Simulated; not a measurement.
# Os2Tl4Hf2Se8, PBE: a self-consistent calculation at fixed positions

Program: an electronic-structure code (development build), plane waves with its own PAW datasets. The cell is disordered. It was generated, and needn't be a real material.

## Input

Lengths are in Å, energies in eV and positions fractional. Keys for the starting density, mixing and convergence are left out.

```yaml
crystal:
  lattice:
    - [7.978807, -1.453672, 1.102005]
    - [1.692525, 7.625107, -0.285754]
    - [0.337241, -0.510095, 6.674743]
  atoms:
    - { symbol: Os, position: [0.478153, 0.594448, 0.184703] }
    - { symbol: Os, position: [0.36844, 0.167223, 0.417348] }
    - { symbol: Tl, position: [0.997908, 0.05957, 0.010847] }
    - { symbol: Tl, position: [0.761821, 0.790716, 0.356706] }
    - { symbol: Tl, position: [0.007739, 0.540646, 0.51211] }
    - { symbol: Tl, position: [0.915097, 0.462249, 0.965368] }
    - { symbol: Hf, position: [0.701706, 0.830734, 0.862518] }
    - { symbol: Hf, position: [0.336226, 0.685388, 0.680643] }
    - { symbol: Se, position: [0.140853, 0.695957, 0.135182] }
    - { symbol: Se, position: [0.080413, 0.957339, 0.533139] }
    - { symbol: Se, position: [0.680278, 0.437344, 0.441281] }
    - { symbol: Se, position: [0.774126, 0.140103, 0.597374] }
    - { symbol: Se, position: [0.65734, 0.21949, 0.095852] }
    - { symbol: Se, position: [0.364507, 0.049416, 0.909864] }
    - { symbol: Se, position: [0.500356, 0.357139, 0.812057] }
    - { symbol: Se, position: [0.197649, 0.342204, 0.137152] }
kpoints:
  mp_grid: { grid: [3, 3, 3], shift: [0.5, 0.5, 0.0] }
magnetization:
  spin_polarized: false
scf:
  occupations: { method: fermi_dirac }
  lower_state_search: "off"
hamiltonian:
  pseudopotentials: { kind: paw }
  xc: pbe
basis:
  ecutwfc: 420
```

## Result

- Free energy: -143729.0684 eV per cell, -8983.0668 eV per atom (its zero depends on the PAW datasets)
- Energy extrapolated to zero smearing: -143728.7903 eV per cell
- Valence electrons: 264
- k-points at the start of the run: 14
- Spin: not polarised

Electrons near each atom are the smooth valence density's integral over a sphere (radii in Å: Os 1.40, Tl 1.40, Hf 1.40, Se 1.40). The spheres may overlap, only waves up to 11 Å⁻¹ are summed, and the values aren't ionic charges.

| Atom | Electrons |
|---|---|
| Os 1 | 14.28 |
| Os 2 | 14.16 |
| Tl 3 | 11.25 |
| Tl 4 | 11.27 |
| Tl 5 | 11.27 |
| Tl 6 | 11.27 |
| Hf 7 | 23.54 |
| Hf 8 | 23.49 |
| Se 9 | 14.87 |
| Se 10 | 14.78 |
| Se 11 | 14.84 |
| Se 12 | 14.81 |
| Se 13 | 14.85 |
| Se 14 | 14.82 |
| Se 15 | 14.79 |
| Se 16 | 14.84 |

Long-wave Fourier components of the smooth valence density, as its integral over the cell times exp(-iG·r), in electrons:

| h k l | d, Å | Re | Im |
|---|---|---|---|
| 1 0 0 | 8.013 | -19.6 | 3.35 |
| 0 1 0 | 7.766 | -6.58 | 3.27 |
| 0 0 1 | 6.533 | 11.8 | 9.94 |
| 1 1 0 | 5.733 | 18.1 | 17.6 |
| 1 0 1 | 5.650 | -13.8 | -17.7 |
| 1 -1 0 | 5.432 | 2.90 | -4.72 |
| 0 1 -1 | 5.290 | 17.5 | -26.4 |
| 0 1 1 | 4.752 | -12.4 | 14.6 |
| 1 -1 1 | 4.695 | -12.5 | 7.24 |
| 1 0 -1 | 4.628 | -1.42 | 12.4 |
| 1 1 1 | 4.452 | -20.9 | 15.7 |
| 1 1 -1 | 4.179 | -26.7 | -3.40 |
| 2 0 0 | 4.007 | -22.6 | -6.72 |
| 0 2 0 | 3.883 | -13.2 | -12.8 |

This state isn't known to be the ground state.
